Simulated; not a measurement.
# WICsCl6, PBE: a self-consistent calculation at fixed positions

Program: an electronic-structure code (development build), plane waves with its own PAW datasets. The cell is a crystal's, with a point defect. It was generated, and needn't be a real material.

## Input

Lengths are in Å, energies in eV and positions fractional. Keys for the starting density, mixing and convergence are left out.

```yaml
crystal:
  lattice:
    - [-0.006115, 5.150695, 5.079167]
    - [5.127774, 0.025369, 5.047683]
    - [5.181415, 5.172852, -0.028273]
  atoms:
    - { symbol: W, position: [0.987698, 0.970761, 0.03249] }
    - { symbol: I, position: [0.230269, 0.267844, 0.252988] }
    - { symbol: Cs, position: [0.754646, 0.774482, 0.741343] }
    - { symbol: Cl, position: [0.241203, 0.800305, 0.761458] }
    - { symbol: Cl, position: [0.788832, 0.227355, 0.744149] }
    - { symbol: Cl, position: [0.761333, 0.265922, 0.186537] }
    - { symbol: Cl, position: [0.247492, 0.757871, 0.260069] }
    - { symbol: Cl, position: [0.767072, 0.797448, 0.236358] }
    - { symbol: Cl, position: [0.252755, 0.20825, 0.787577] }
kpoints:
  mp_grid: { grid: [3, 3, 3], shift: [0.5, 0.5, 0.5] }
magnetization:
  spin_polarized: false
scf:
  occupations: { method: fermi_dirac }
  lower_state_search: "off"
hamiltonian:
  pseudopotentials: { kind: paw }
  xc: pbe
basis:
  ecutwfc: 420
```

## Result

- Free energy: -30052.5590 eV per cell, -3339.1732 eV per atom (its zero depends on the PAW datasets)
- Energy extrapolated to zero smearing: -30052.4859 eV per cell
- Valence electrons: 82
- k-points at the start of the run: 14
- Spin: not polarised

Electrons near each atom are the smooth valence density's integral over a sphere (radii in Å: W 1.40, I 1.40, Cs 1.40, Cl 1.28). The spheres may overlap, only waves up to 11 Å⁻¹ are summed, and the values aren't ionic charges.

| Atom | Electrons |
|---|---|
| W 1 | 12.58 |
| I 2 | 14.96 |
| Cs 3 | 6.69 |
| Cl 4 | 6.22 |
| Cl 5 | 6.16 |
| Cl 6 | 6.20 |
| Cl 7 | 6.14 |
| Cl 8 | 6.50 |
| Cl 9 | 6.18 |

Long-wave Fourier components of the smooth valence density, as its integral over the cell times exp(-iG·r), in electrons:

| h k l | d, Å | Re | Im |
|---|---|---|---|
| 0 0 1 | 5.961 | 14.6 | -9.98 |
| 1 0 0 | 5.927 | 16.2 | -7.64 |
| 1 1 1 | 5.917 | 15.6 | 8.25 |
| 0 1 0 | 5.878 | 16.1 | -6.65 |
| 0 1 1 | 5.157 | 2.45 | 2.01 |
| 1 0 1 | 5.149 | 1.36 | -1.40 |
| 1 1 0 | 5.077 | 2.01 | 1.42 |
| 1 1 2 | 3.661 | 16.7 | -3.87 |
| 1 0 -1 | 3.639 | 15.8 | 4.22 |
| 1 -1 0 | 3.627 | 15.5 | 1.58 |
| 2 1 1 | 3.616 | 15.7 | 4.90 |
| 0 1 -1 | 3.614 | 15.0 | -2.74 |
| 1 2 1 | 3.597 | 16.9 | 2.63 |
| 0 1 2 | 3.123 | 3.56 | 4.88 |

This state isn't known to be the ground state.
